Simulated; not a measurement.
# PbO3Co, BLYP: a self-consistent calculation at fixed positions

Program: an electronic-structure code (development build), plane waves with its own PAW datasets. The cell is a known structure type with other elements put in, at an estimated volume. It was generated, and needn't be a real material.

## Input

Lengths are in Å, energies in eV and positions fractional. Keys for the starting density, mixing and convergence are left out.

```yaml
crystal:
  lattice:
    - [2.88824606, 2.89167884, 0.0]
    - [2.88824606, -2.89167884, 0.0]
    - [0.0, 0.0, -4.05433199]
  atoms:
    - { symbol: Pb, position: [0.0, 0.0, 0.0] }
    - { symbol: O, position: [0.482, 0.038, 0.5] }
    - { symbol: O, position: [0.962, 0.518, 0.5] }
    - { symbol: O, position: [0.48, 0.52, 0.0] }
    - { symbol: Co, position: [0.469, 0.531, 0.5] }
kpoints:
  mp_grid: { grid: [5, 5, 5], shift: [0.0, 0.0, 0.5] }
magnetization:
  spin_polarized: false
scf:
  occupations: { method: gaussian, width: 0.0126 }
  lower_state_search: "off"
hamiltonian:
  pseudopotentials: { kind: paw }
  xc: blyp
basis:
  ecutwfc: 420
```

## Result

- Free energy: -18773.2222 eV per cell, -3754.6444 eV per atom (its zero depends on the PAW datasets)
- Energy extrapolated to zero smearing: -18773.2220 eV per cell
- Valence electrons: 49
- k-points at the start of the run: 27
- Spin: not polarised

Electrons near each atom are the smooth valence density's integral over a sphere (radii in Å: Pb 1.40, O 0.95, Co 1.39). The spheres may overlap, only waves up to 11 Å⁻¹ are summed, and the values aren't ionic charges.

| Atom | Electrons |
|---|---|
| Pb 1 | 11.68 |
| O 2 | 5.51 |
| O 3 | 5.51 |
| O 4 | 5.51 |
| Co 5 | 16.73 |

Long-wave Fourier components of the smooth valence density, as its integral over the cell times exp(-iG·r), in electrons:

| h k l | d, Å | Re | Im |
|---|---|---|---|
| 0 1 0 | 4.087 | -9.46 | 2.71 |
| 1 0 0 | 4.087 | -9.46 | -2.71 |
| 0 0 1 | 4.054 | -9.66 | 0.00 |
| 1 -1 0 | 2.892 | 14.4 | 2.70 |
| 1 1 0 | 2.888 | 15.0 | 0.00 |
| 0 1 1 | 2.878 | 14.8 | -1.27 |
| 0 1 -1 | 2.878 | 14.8 | -1.27 |
| 1 0 1 | 2.878 | 14.8 | 1.27 |
| 1 0 -1 | 2.878 | 14.8 | 1.27 |
| 1 -1 1 | 2.354 | 5.94 | -0.69 |
| 1 -1 -1 | 2.354 | 5.94 | -0.69 |
| 1 1 1 | 2.352 | 5.62 | 0.00 |
| 1 1 -1 | 2.352 | 5.62 | 0.00 |
| 0 2 0 | 2.043 | 22.1 | -6.54 |

This state isn't known to be the ground state.
